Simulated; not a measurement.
# IrMn3N, a composed functional: a self-consistent calculation at fixed positions

Program: an electronic-structure code (development build), plane waves with its own PAW datasets. The cell matches entry 1009040 of the Crystallography Open Database, at 1.014 times its volume per atom.

## Input

Lengths are in Å, energies in eV and positions fractional. Keys for the starting density, mixing and convergence are left out.

```yaml
crystal:
  lattice:
    - [3.930488, 0.0, 0.0]
    - [0.0, 3.930488, 0.0]
    - [0.0, 0.0, 3.930488]
  atoms:
    - { symbol: Ir, position: [0.0, 0.0, 0.0], spin: 1.0 }
    - { symbol: Mn, position: [0.0, 0.5, 0.5], spin: 4.5 }
    - { symbol: Mn, position: [0.5, 0.0, 0.5], spin: 4.5 }
    - { symbol: Mn, position: [0.5, 0.5, 0.0], spin: 4.5 }
    - { symbol: "N", position: [0.5, 0.5, 0.5] }
kpoints:
  mp_grid: { grid: [5, 5, 5], shift: [0, 0, 0] }
magnetization:
  spin_polarized: true
scf:
  occupations: { method: cold, width: 0.0297 }
hamiltonian:
  pseudopotentials: { kind: paw }
  xc:
    exchange: pbe
    correlation: pbe
    exx: { coeff: 0.127, omega: 0.328 }
basis:
  ecutwfc: 420
```

## Result

- Free energy: -24016.3381 eV per cell, -4803.2676 eV per atom (its zero depends on the PAW datasets)
- Energy extrapolated to zero smearing: -24016.3380 eV per cell
- Valence electrons: 67
- k-points at the start of the run: 10
- Spin: collinear
- Total spin moment of the cell: about 3.5 μB

Electrons near each atom are the smooth valence density's integral over a sphere (radii in Å: Ir 1.40, Mn 1.40, N 1.02). The spheres may overlap, only waves up to 11 Å⁻¹ are summed, and the values aren't ionic charges. The spin moments are the program's own, from other spheres that don't overlap.

| Atom | Electrons | Spin moment, μB |
|---|---|---|
| Ir 1 | 15.98 | 0.09 |
| Mn 2 | 14.84 | -3.12 |
| Mn 3 | 14.85 | 3.05 |
| Mn 4 | 14.85 | 3.05 |
| N 5 | 5.21 | -0.02 |

Long-wave Fourier components of the smooth valence density, as its integral over the cell times exp(-iG·r), in electrons:

| h k l | d, Å | Re | Im |
|---|---|---|---|
| 0 0 1 | 3.930 | -3.42 | 0.00 |
| 0 1 0 | 3.930 | -3.42 | 0.00 |
| 1 0 0 | 3.930 | -3.45 | 0.00 |
| 0 1 1 | 2.779 | 2.46 | 0.00 |
| 0 1 -1 | 2.779 | 2.46 | 0.00 |
| 1 0 1 | 2.779 | 2.48 | 0.00 |
| 1 0 -1 | 2.779 | 2.48 | 0.00 |
| 1 1 0 | 2.779 | 2.48 | 0.00 |
| 1 -1 0 | 2.779 | 2.48 | 0.00 |
| 1 1 1 | 2.269 | 29.7 | 0.00 |
| 1 1 -1 | 2.269 | 29.7 | 0.00 |
| 1 -1 1 | 2.269 | 29.7 | 0.00 |
| 1 -1 -1 | 2.269 | 29.7 | 0.00 |
| 0 0 2 | 1.965 | 29.6 | 0.00 |

This state isn't known to be the ground state.
